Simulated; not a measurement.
# F6MoNa, PBE: a self-consistent calculation at fixed positions

Program: an electronic-structure code (development build), plane waves with its own PAW datasets. The cell is strained, with displaced atoms. It was generated, and needn't be a real material.

## Input

Lengths are in Å, energies in eV and positions fractional. Keys for the starting density, mixing and convergence are left out.

```yaml
crystal:
  lattice:
    - [0.151444, 4.116694, 4.054898]
    - [4.022159, 0.131311, 4.075031]
    - [4.112938, 4.227605, 0.040533]
  atoms:
    - { symbol: F, position: [0.791876, 0.222822, 0.21589] }
    - { symbol: F, position: [0.205343, 0.783136, 0.212475] }
    - { symbol: F, position: [0.22811, 0.781746, 0.773615] }
    - { symbol: F, position: [0.78424, 0.212, 0.800636] }
    - { symbol: F, position: [0.222404, 0.203449, 0.785141] }
    - { symbol: F, position: [0.78756, 0.810217, 0.208012] }
    - { symbol: Mo, position: [0.009093, 0.995972, 0.006754] }
    - { symbol: Na, position: [0.495912, 0.49374, 0.497276] }
kpoints:
  mp_grid: { grid: [4, 4, 4], shift: [0.0, 0.0, 0.5] }
magnetization:
  spin_polarized: false
scf:
  occupations: { method: fermi_dirac }
  lower_state_search: "off"
hamiltonian:
  pseudopotentials: { kind: paw }
  xc: pbe
basis:
  ecutwfc: 420
```

## Result

- Free energy: -11292.6477 eV per cell, -1411.5810 eV per atom (its zero depends on the PAW datasets)
- Energy extrapolated to zero smearing: -11292.5300 eV per cell
- Valence electrons: 65
- k-points at the start of the run: 32
- Spin: not polarised

Electrons near each atom are the smooth valence density's integral over a sphere (radii in Å: F 0.96, Mo 1.40, Na 1.40). The spheres may overlap, only waves up to 11 Å⁻¹ are summed, and the values aren't ionic charges.

| Atom | Electrons |
|---|---|
| F 1 | 6.88 |
| F 2 | 6.96 |
| F 3 | 6.83 |
| F 4 | 6.84 |
| F 5 | 6.90 |
| F 6 | 6.96 |
| Mo 7 | 16.83 |
| Na 8 | 8.34 |

Long-wave Fourier components of the smooth valence density, as the integral over the cell of the density times exp(-iG·r), in electrons:

| h k l | d, Å | Re | Im |
|---|---|---|---|
| 1 1 1 | 4.797 | 12.4 | -1.60 |
| 0 0 1 | 4.733 | 11.6 | -0.46 |
| 0 1 0 | 4.594 | 11.9 | -0.28 |
| 1 0 0 | 4.562 | 10.8 | -0.89 |
| 1 0 1 | 4.101 | 30.9 | -1.02 |
| 1 1 0 | 4.044 | 30.9 | 0.59 |
| 0 1 1 | 3.986 | 29.6 | -0.54 |
| 1 1 2 | 2.948 | 5.43 | -0.11 |
| 2 1 1 | 2.886 | 5.90 | -0.96 |
| 0 1 -1 | 2.873 | 6.16 | 0.17 |
| 1 2 1 | 2.860 | 5.71 | 2.09 |
| 1 0 -1 | 2.818 | 4.81 | 2.18 |
| 1 -1 0 | 2.777 | 4.71 | -0.23 |
| 2 1 2 | 2.512 | -3.23 | -2.14 |

This state isn't known to be the ground state.
